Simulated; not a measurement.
# O6Sr2ReDy, a composed functional: a self-consistent calculation at fixed positions

Program: an electronic-structure code (development build), plane waves with its own PAW datasets. The cell is a slab in vacuum. It was generated, and needn't be a real material.

## Input

Lengths are in Å, energies in eV and positions fractional. Keys for the starting density, mixing and convergence are left out.

```yaml
crystal:
  lattice:
    - [5.738815, 0.0, 0.0]
    - [2.841396, -4.978997, 0.0]
    - [0.0, 0.0, 14.418115]
  atoms:
    - { symbol: O, position: [0.357897, 0.383126, 0.122583] }
    - { symbol: O, position: [0.566709, 0.030883, 0.281736] }
    - { symbol: O, position: [0.030431, 0.067588, 0.277136] }
    - { symbol: O, position: [0.879868, 0.378618, 0.121584] }
    - { symbol: O, position: [0.050084, 0.532772, 0.28711] }
    - { symbol: O, position: [0.356546, 0.874235, 0.120216] }
    - { symbol: Sr, position: [0.538737, 0.538138, 0.287016] }
    - { symbol: Sr, position: [0.881115, 0.870072, 0.127742] }
    - { symbol: Re, position: [0.202036, 0.236534, 0.207587] }
    - { symbol: Dy, position: [0.544771, 0.509297, 0.037371] }
kpoints:
  mp_grid: { grid: [4, 4, 1], shift: [0.5, 0.0, 0.0] }
magnetization:
  spin_polarized: false
scf:
  occupations: { method: fermi_dirac }
  lower_state_search: standard
hamiltonian:
  pseudopotentials: { kind: paw }
  xc: { exchange: r2scan, correlation: pbe }
basis:
  ecutwfc: 500
```

## Result

- Free energy: -32017.2123 eV per cell, -3201.7212 eV per atom (its zero depends on the PAW datasets)
- Energy extrapolated to zero smearing: -32016.9706 eV per cell
- Valence electrons: 91
- k-points at the start of the run: 8
- Spin: not polarised

Electrons near each atom are the smooth valence density's integral over a sphere (radii in Å: O 0.95, Sr 1.40, Re 1.40, Dy 1.40). The spheres may overlap, only waves up to 11 Å⁻¹ are summed, and the values aren't ionic charges.

| Atom | Electrons |
|---|---|
| O 1 | 5.84 |
| O 2 | 5.56 |
| O 3 | 5.63 |
| O 4 | 5.76 |
| O 5 | 5.67 |
| O 6 | 5.68 |
| Sr 7 | 7.91 |
| Sr 8 | 7.97 |
| Re 9 | 14.04 |
| Dy 10 | 18.29 |

Long-wave Fourier components of the smooth valence density, as the integral over the cell of the density times exp(-iG·r), in electrons:

| h k l | d, Å | Re | Im |
|---|---|---|---|
| 0 0 1 | 14.418 | 36.4 | -64.6 |
| 0 0 2 | 7.209 | -18.5 | -30.1 |
| 1 0 0 | 4.984 | -11.0 | -5.38 |
| 0 1 0 | 4.979 | -16.1 | -9.53 |
| 1 1 0 | 4.960 | 6.08 | -8.74 |
| 0 0 3 | 4.806 | 1.94 | -0.90 |
| 1 0 1 | 4.711 | -20.4 | 0.67 |
| 1 0 -1 | 4.711 | -4.26 | 1.19 |
| 0 1 1 | 4.706 | -24.3 | 2.54 |
| 0 1 -1 | 4.706 | -4.23 | -4.77 |
| 1 1 1 | 4.690 | 7.35 | -0.62 |
| 1 1 -1 | 4.690 | 16.4 | -10.8 |
| 1 0 2 | 4.100 | -19.2 | 13.6 |
| 1 0 -2 | 4.100 | -11.4 | 7.93 |

This state isn't known to be the ground state. Spin polarisation was switched off, and a magnetic state may lie much lower.
